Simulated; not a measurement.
# Ag2Sb2Na4, PBE: a self-consistent calculation at fixed positions

Program: an electronic-structure code (development build), plane waves with its own PAW datasets. The cell is a known structure type with other elements put in, at an estimated volume. It was generated, and needn't be a real material.

## Input

Lengths are in Å, energies in eV and positions fractional. Keys for the starting density, mixing and convergence are left out.

```yaml
crystal:
  lattice:
    - [4.654641, 3.747335, 0.0]
    - [4.654641, -3.747335, 0.0]
    - [0.0, 0.0, -5.690795]
  atoms:
    - { symbol: Ag, position: [0.5, 0.5, 0.0] }
    - { symbol: Ag, position: [0.5, 0.5, 0.5] }
    - { symbol: Sb, position: [0.2405, 0.7595, 0.75] }
    - { symbol: Sb, position: [0.7595, 0.2405, 0.25] }
    - { symbol: Na, position: [0.6861, 0.9685, 0.75] }
    - { symbol: Na, position: [0.3139, 0.0315, 0.25] }
    - { symbol: Na, position: [0.9685, 0.6861, 0.25] }
    - { symbol: Na, position: [0.0315, 0.3139, 0.75] }
kpoints:
  mp_grid: { grid: [3, 3, 3], shift: [0.0, 0.0, 0.5] }
magnetization:
  spin_polarized: false
scf:
  occupations: { method: methfessel_paxton, width: 0.1141 }
  lower_state_search: "off"
hamiltonian:
  pseudopotentials: { kind: paw }
  xc: pbe
basis:
  ecutwfc: 420
```

## Result

- Free energy: -34097.1799 eV per cell, -4262.1475 eV per atom (its zero depends on the PAW datasets)
- Energy extrapolated to zero smearing: -34097.1799 eV per cell
- Valence electrons: 104
- k-points at the start of the run: 8
- Spin: not polarised

Electrons near each atom are the smooth valence density's integral over a sphere (radii in Å: Ag 1.40, Sb 1.40, Na 1.40). The spheres may overlap, only waves up to 11 Å⁻¹ are summed, and the values aren't ionic charges.

| Atom | Electrons |
|---|---|
| Ag 1 | 18.38 |
| Ag 2 | 18.38 |
| Sb 3 | 13.44 |
| Sb 4 | 13.44 |
| Na 5 | 8.25 |
| Na 6 | 8.25 |
| Na 7 | 8.25 |
| Na 8 | 8.25 |

Long-wave Fourier components of the smooth valence density, as its integral over the cell times exp(-iG·r), in electrons:

| h k l | d, Å | Re | Im |
|---|---|---|---|
| 0 1 0 | 5.838 | -22.7 | 0.00 |
| 1 0 0 | 5.838 | -22.7 | 0.00 |
| 1 1 0 | 4.655 | 38.1 | 0.00 |
| 0 1 1 | 4.075 | -11.4 | 0.00 |
| 0 1 -1 | 4.075 | 11.4 | 0.00 |
| 1 0 1 | 4.075 | 11.4 | 0.00 |
| 1 0 -1 | 4.075 | -11.4 | 0.00 |
| 1 -1 0 | 3.747 | 2.09 | 0.00 |
| 1 -1 1 | 3.130 | -24.2 | 0.00 |
| 1 -1 -1 | 3.130 | 24.2 | 0.00 |
| 0 2 0 | 2.919 | 10.6 | 0.00 |
| 2 0 0 | 2.919 | 10.6 | 0.00 |
| 1 2 0 | 2.867 | -39.6 | 0.00 |
| 2 1 0 | 2.867 | -39.6 | 0.00 |

This state isn't known to be the ground state.
